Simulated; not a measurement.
# CuHo, r2SCAN +U: a self-consistent calculation at fixed positions

Program: an electronic-structure code (development build), plane waves with its own PAW datasets. The cell matches entry 1524194 of the Crystallography Open Database, at 1.014 times its volume per atom.

## Input

Lengths are in Å, energies in eV and positions fractional. Keys for the starting density, mixing and convergence are left out.

```yaml
crystal:
  lattice:
    - [3.46061798, 0.0, 0.0]
    - [0.0, 3.46061798, 0.0]
    - [0.0, 0.0, 3.46061798]
  atoms:
    - { symbol: Cu, position: [0.0, 0.0, 0.0] }
    - { symbol: Ho, position: [0.5, 0.5, 0.5] }
kpoints:
  mp_grid: { grid: [5, 5, 5], shift: [0.0, 0.0, 0.0] }
magnetization:
  spin_polarized: true
scf:
  occupations: { method: fermi_dirac }
hamiltonian:
  pseudopotentials: { kind: paw }
  xc: r2scan
  hubbard:
    projectors: all-electron-ortho-atomic
    sites:
      - { species: Cu, l: d, u_eff: 1.97 }
      - { species: Ho, l: f, u_eff: 2.35 }
basis:
  ecutwfc: 500
```

## Result

- Free energy: -17963.3588 eV per cell, -8981.6794 eV per atom (its zero depends on the PAW datasets)
- Energy extrapolated to zero smearing: -17963.3458 eV per cell
- Valence electrons: 40
- k-points at the start of the run: 63 (the crystal's symmetry wasn't imposed)
- Spin: collinear
- Total spin moment of the cell: about 4.0 μB

Electrons near each atom are the smooth valence density's integral over a sphere (radii in Å: Cu 1.40, Ho 1.40). The spheres may overlap, only waves up to 11 Å⁻¹ are summed, and the values aren't ionic charges. The spin moments are the program's own, from other spheres that don't overlap.

| Atom | Electrons | Spin moment, μB |
|---|---|---|
| Cu 1 | 18.51 | -0.01 |
| Ho 2 | 18.71 | 4.02 |

Long-wave Fourier components of the smooth valence density, as its integral over the cell times exp(-iG·r), in electrons:

| h k l | d, Å | Re | Im |
|---|---|---|---|
| 0 0 1 | 3.461 | 0.92 | 0.00 |
| 0 1 0 | 3.461 | 0.92 | 0.00 |
| 1 0 0 | 3.461 | 0.92 | 0.00 |
| 0 1 1 | 2.447 | 24.5 | 0.00 |
| 0 1 -1 | 2.447 | 24.5 | 0.00 |
| 1 0 1 | 2.447 | 24.5 | 0.00 |
| 1 0 -1 | 2.447 | 24.5 | 0.00 |
| 1 1 0 | 2.447 | 24.5 | 0.00 |
| 1 -1 0 | 2.447 | 24.5 | 0.00 |
| 1 1 1 | 1.998 | 1.96 | 0.00 |
| 1 1 -1 | 1.998 | 1.97 | 0.00 |
| 1 -1 1 | 1.998 | 1.97 | 0.00 |
| 1 -1 -1 | 1.998 | 1.97 | 0.00 |
| 0 0 2 | 1.730 | 17.6 | 0.00 |

This state isn't known to be the ground state. An open f shell has many self-consistent states, and a run often ends in a higher one.
